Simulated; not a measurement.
# RhIrLiO6Ag3, PBE: a self-consistent calculation at fixed positions

Program: an electronic-structure code (development build), plane waves with its own PAW datasets. The cell is a crystal's, with a point defect. It was generated, and needn't be a real material.

## Input

Lengths are in Å, energies in eV and positions fractional. Keys for the starting density, mixing and convergence are left out.

```yaml
crystal:
  lattice:
    - [2.676188, 4.422004, -0.009123]
    - [2.604283, -4.380459, 0.129636]
    - [1.654989, 0.108906, -6.039024]
  atoms:
    - { symbol: Rh, position: [0.341397, 0.67427, 0.992271] }
    - { symbol: Ir, position: [0.655388, 0.315702, 0.011455] }
    - { symbol: Li, position: [0.000548, 0.990876, 0.000759] }
    - { symbol: O, position: [0.396051, 0.40095, 0.805409] }
    - { symbol: O, position: [0.582406, 0.599748, 0.189742] }
    - { symbol: O, position: [0.737048, 0.073371, 0.829429] }
    - { symbol: O, position: [0.938264, 0.270379, 0.156239] }
    - { symbol: O, position: [0.274209, 0.937528, 0.162728] }
    - { symbol: O, position: [0.05302, 0.727985, 0.837582] }
    - { symbol: Ag, position: [0.840462, 0.153021, 0.505439] }
    - { symbol: Ag, position: [0.173194, 0.822145, 0.498435] }
    - { symbol: Ag, position: [0.49472, 0.498337, 0.504422] }
kpoints:
  mp_grid: { grid: [4, 4, 3], shift: [0.0, 0.5, 0.5] }
magnetization:
  spin_polarized: false
scf:
  occupations: { method: fermi_dirac }
  lower_state_search: "off"
hamiltonian:
  pseudopotentials: { kind: paw }
  xc: pbe
basis:
  ecutwfc: 420
```

## Result

- Free energy: -44711.1183 eV per cell, -3725.9265 eV per atom (its zero depends on the PAW datasets)
- Energy extrapolated to zero smearing: -44710.9881 eV per cell
- Valence electrons: 130
- k-points at the start of the run: 24
- Spin: not polarised

Electrons near each atom are the smooth valence density's integral over a sphere (radii in Å: Rh 1.40, Ir 1.40, Li 1.40, O 0.95, Ag 1.40). The spheres may overlap, only waves up to 11 Å⁻¹ are summed, and the values aren't ionic charges.

| Atom | Electrons |
|---|---|
| Rh 1 | 16.81 |
| Ir 2 | 16.48 |
| Li 3 | 4.09 |
| O 4 | 5.76 |
| O 5 | 5.73 |
| O 6 | 5.75 |
| O 7 | 5.69 |
| O 8 | 5.75 |
| O 9 | 5.67 |
| Ag 10 | 18.22 |
| Ag 11 | 18.19 |
| Ag 12 | 18.66 |

Long-wave Fourier components of the smooth valence density, as its integral over the cell times exp(-iG·r), in electrons:

| h k l | d, Å | Re | Im |
|---|---|---|---|
| 0 0 1 | 6.073 | -3.28 | 0.88 |
| 1 0 0 | 4.443 | -12.2 | -2.04 |
| 0 1 0 | 4.414 | -9.12 | 1.00 |
| 1 -1 0 | 4.399 | -10.7 | 3.37 |
| 1 0 1 | 4.048 | -9.84 | 1.14 |
| 0 1 1 | 3.950 | -7.71 | -1.09 |
| 1 -1 1 | 3.618 | -13.2 | -0.59 |
| 1 -1 -1 | 3.510 | -10.2 | -1.67 |
| 0 1 -1 | 3.283 | -6.61 | -0.33 |
| 1 0 -1 | 3.253 | -8.80 | -0.50 |
| 0 0 2 | 3.036 | 45.6 | -2.27 |
| 1 0 2 | 2.821 | -4.83 | -0.55 |
| 0 1 2 | 2.762 | -8.53 | 1.76 |
| 1 1 1 | 2.596 | -30.9 | -0.68 |

This state isn't known to be the ground state.
